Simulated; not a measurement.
# Ho2AgSn2, r2SCAN: a self-consistent calculation at fixed positions

Program: an electronic-structure code (development build), plane waves with its own PAW datasets. The cell is a crystal's, with a point defect. It was generated, and needn't be a real material.

## Input

Lengths are in Å, energies in eV and positions fractional. Keys for the starting density, mixing and convergence are left out.

```yaml
crystal:
  lattice:
    - [2.319348, 4.095257, 0.045885]
    - [-2.228999, 4.043093, 0.021004]
    - [0.038968, 0.060482, 7.254454]
  atoms:
    - { symbol: Ho, position: [0.018679, 0.007115, 0.987196] }
    - { symbol: Ho, position: [0.993636, 0.998471, 0.476799] }
    - { symbol: Ag, position: [0.627499, 0.715219, 0.19506] }
    - { symbol: Sn, position: [0.306255, 0.315683, 0.281776] }
    - { symbol: Sn, position: [0.683147, 0.660484, 0.781465] }
kpoints:
  mp_grid: { grid: [5, 5, 3], shift: [0.0, 0.0, 0.5] }
magnetization:
  spin_polarized: false
scf:
  occupations: { method: fermi_dirac }
  lower_state_search: standard
hamiltonian:
  pseudopotentials: { kind: paw }
  xc: r2scan
basis:
  ecutwfc: 500
```

## Result

- Free energy: -42338.7584 eV per cell, -8467.7517 eV per atom (its zero depends on the PAW datasets)
- Energy extrapolated to zero smearing: -42338.3705 eV per cell
- Valence electrons: 89
- k-points at the start of the run: 38
- Spin: not polarised

Electrons near each atom are the smooth valence density's integral over a sphere (radii in Å: Ho 1.40, Ag 1.40, Sn 1.40). The spheres may overlap, only waves up to 11 Å⁻¹ are summed, and the values aren't ionic charges.

| Atom | Electrons |
|---|---|
| Ho 1 | 18.91 |
| Ho 2 | 18.87 |
| Ag 3 | 18.33 |
| Sn 4 | 12.56 |
| Sn 5 | 12.31 |

Long-wave Fourier components of the smooth valence density, as its integral over the cell times exp(-iG·r), in electrons:

| h k l | d, Å | Re | Im |
|---|---|---|---|
| 0 0 1 | 7.253 | 6.07 | -17.8 |
| 1 1 0 | 4.068 | 10.5 | -15.7 |
| 1 0 0 | 4.008 | 13.7 | 9.17 |
| 0 1 0 | 3.932 | 19.0 | 13.2 |
| 0 0 2 | 3.627 | 0.90 | 5.11 |
| 1 1 1 | 3.573 | 0.87 | -2.19 |
| 1 0 1 | 3.534 | -10.6 | 12.2 |
| 1 1 -1 | 3.523 | -5.45 | -17.7 |
| 1 0 -1 | 3.482 | 3.74 | -3.08 |
| 0 1 -1 | 3.458 | 1.85 | 6.37 |
| 0 1 1 | 3.455 | -4.09 | 7.66 |
| 1 1 2 | 2.729 | 32.4 | 13.1 |
| 1 0 2 | 2.713 | 41.3 | 1.45 |
| 1 1 -2 | 2.685 | 43.2 | 0.90 |

This state isn't known to be the ground state.
